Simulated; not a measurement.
# In2Bi2, HSE06: a self-consistent calculation at fixed positions

Program: an electronic-structure code (development build), plane waves with its own PAW datasets. The cell matches entry 1527695 of the Crystallography Open Database, at 0.982 times its volume per atom.

## Input

Lengths are in Å, energies in eV and positions fractional. Keys for the starting density, mixing and convergence are left out.

```yaml
crystal:
  lattice:
    - [4.928785, 0.0, 0.0]
    - [0.0, 4.928785, 0.0]
    - [0.0, 0.0, 4.81021]
  atoms:
    - { symbol: In, position: [0.0, 0.0, 0.0] }
    - { symbol: In, position: [0.5, 0.5, 0.0] }
    - { symbol: Bi, position: [0.0, 0.5, 0.3918] }
    - { symbol: Bi, position: [0.5, 0.0, 0.6082] }
kpoints:
  mp_grid: { grid: [2, 2, 3], shift: [0, 0, 0] }
magnetization:
  spin_polarized: false
scf:
  occupations: { method: fermi_dirac }
hamiltonian:
  pseudopotentials: { kind: paw }
  xc: hse06
basis:
  ecutwfc: 420
```

## Result

The hybrid ran on the mesh above. Its free energy and density were then corrected to a 4×4×4 mesh, by adding the change that a PBE run showed between the two meshes.

- Free energy: -36004.1501 eV per cell, -9001.0375 eV per atom (its zero depends on the PAW datasets)
- Valence electrons: 56
- k-points at the start of the run: 6
- Spin: not polarised

Electrons near each atom are the smooth valence density's integral over a sphere (radii in Å: In 1.40, Bi 1.40). The spheres may overlap, only waves up to 11 Å⁻¹ are summed, and the values aren't ionic charges.

| Atom | Electrons |
|---|---|
| In 1 | 11.37 |
| In 2 | 11.37 |
| Bi 3 | 12.82 |
| Bi 4 | 12.82 |

Long-wave Fourier components of the smooth valence density, as its integral over the cell times exp(-iG·r), in electrons:

| h k l | d, Å | Re | Im |
|---|---|---|---|
| 0 0 1 | 4.810 | 2.70 | 0.00 |
| 1 1 0 | 3.485 | -1.28 | 0.00 |
| 1 -1 0 | 3.485 | -1.28 | 0.00 |
| 0 1 1 | 3.442 | 0.00 | 11.4 |
| 0 1 -1 | 3.442 | 0.00 | -11.4 |
| 1 0 1 | 3.442 | 0.00 | -11.4 |
| 1 0 -1 | 3.442 | 0.00 | 11.4 |
| 1 1 1 | 2.822 | 25.7 | 0.00 |
| 1 1 -1 | 2.822 | 25.7 | 0.00 |
| 1 -1 1 | 2.822 | 25.7 | 0.00 |
| 1 -1 -1 | 2.822 | 25.7 | 0.00 |
| 0 2 0 | 2.464 | 24.7 | 0.00 |
| 2 0 0 | 2.464 | 24.7 | 0.00 |
| 0 0 2 | 2.405 | 14.5 | 0.00 |

This state isn't known to be the ground state.
